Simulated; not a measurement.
# Os3Tb3Ga9, PBEsol: a self-consistent calculation at fixed positions

Program: an electronic-structure code (development build), plane waves with its own PAW datasets. The cell matches entry 1536155 of the Crystallography Open Database, at 0.963 times its volume per atom.

## Input

Lengths are in Å, energies in eV and positions fractional. Keys for the starting density, mixing and convergence are left out.

```yaml
crystal:
  lattice:
    - [6.32883089, 0.0, 0.0]
    - [0.0, 6.32883089, 0.0]
    - [0.0, 0.0, 6.32883089]
  atoms:
    - { symbol: Os, position: [0.0, 0.5, 0.5], spin: 2.0 }
    - { symbol: Os, position: [0.5, 0.0, 0.5], spin: -2.0 }
    - { symbol: Os, position: [0.5, 0.5, 0.0], spin: 2.0 }
    - { symbol: Tb, position: [0.5, 0.0, 0.0], spin: -6.0 }
    - { symbol: Tb, position: [0.0, 0.5, 0.0], spin: 6.0 }
    - { symbol: Tb, position: [0.0, 0.0, 0.5], spin: -6.0 }
    - { symbol: Ga, position: [0.0, 0.0, 0.0] }
    - { symbol: Ga, position: [0.29015, 0.29015, 0.29015] }
    - { symbol: Ga, position: [0.70985, 0.29015, 0.29015] }
    - { symbol: Ga, position: [0.70985, 0.70985, 0.29015] }
    - { symbol: Ga, position: [0.29015, 0.70985, 0.29015] }
    - { symbol: Ga, position: [0.29015, 0.70985, 0.70985] }
    - { symbol: Ga, position: [0.70985, 0.70985, 0.70985] }
    - { symbol: Ga, position: [0.70985, 0.29015, 0.70985] }
    - { symbol: Ga, position: [0.29015, 0.29015, 0.70985] }
kpoints:
  mp_grid: { grid: [3, 3, 3], shift: [0.5, 0.5, 0.5] }
magnetization:
  spin_polarized: true
scf:
  occupations: { method: fermi_dirac }
hamiltonian:
  pseudopotentials: { kind: paw }
  xc: pbesol
basis:
  ecutwfc: 420
```

## Result

- Free energy: -96961.6523 eV per cell, -6464.1102 eV per atom (its zero depends on the PAW datasets)
- Energy extrapolated to zero smearing: -96961.3728 eV per cell
- Valence electrons: 222
- k-points at the start of the run: 6
- Spin: collinear

Electrons near each atom are the smooth valence density's integral over a sphere (radii in Å: Os 1.40, Tb 1.40, Ga 1.40). The spheres may overlap, only waves up to 11 Å⁻¹ are summed, and the values aren't ionic charges. The spin moments are the program's own, from other spheres that don't overlap.

| Atom | Electrons | Spin moment, μB |
|---|---|---|
| Os 1 | 15.06 | 0.01 |
| Os 2 | 15.06 | -0.09 |
| Os 3 | 15.06 | 0.01 |
| Tb 4 | 16.85 | -5.91 |
| Tb 5 | 16.85 | 5.91 |
| Tb 6 | 16.85 | -5.91 |
| Ga 7 | 11.95 | 0.02 |
| Ga 8 | 12.37 | 0.00 |
| Ga 9 | 12.37 | 0.00 |
| Ga 10 | 12.37 | 0.00 |
| Ga 11 | 12.37 | 0.00 |
| Ga 12 | 12.37 | 0.00 |
| Ga 13 | 12.37 | 0.00 |
| Ga 14 | 12.37 | 0.00 |
| Ga 15 | 12.37 | 0.00 |

Long-wave Fourier components of the smooth valence density, as its integral over the cell times exp(-iG·r), in electrons:

| h k l | d, Å | Re | Im |
|---|---|---|---|
| 0 0 1 | 6.329 | -9.13 | 0.00 |
| 0 1 0 | 6.329 | -9.14 | 0.00 |
| 1 0 0 | 6.329 | -9.13 | 0.00 |
| 0 1 1 | 4.475 | -10.9 | 0.00 |
| 0 1 -1 | 4.475 | -10.9 | 0.00 |
| 1 0 1 | 4.475 | -10.9 | 0.00 |
| 1 0 -1 | 4.475 | -10.9 | 0.00 |
| 1 1 0 | 4.475 | -10.9 | 0.00 |
| 1 -1 0 | 4.475 | -10.9 | 0.00 |
| 1 1 1 | 3.654 | 1.77 | 0.00 |
| 1 1 -1 | 3.654 | 1.77 | 0.00 |
| 1 -1 1 | 3.654 | 1.77 | 0.00 |
| 1 -1 -1 | 3.654 | 1.77 | 0.00 |
| 0 0 2 | 3.164 | 8.57 | 0.00 |

This state isn't known to be the ground state. An open f shell has many self-consistent states, and a run often ends in a higher one.
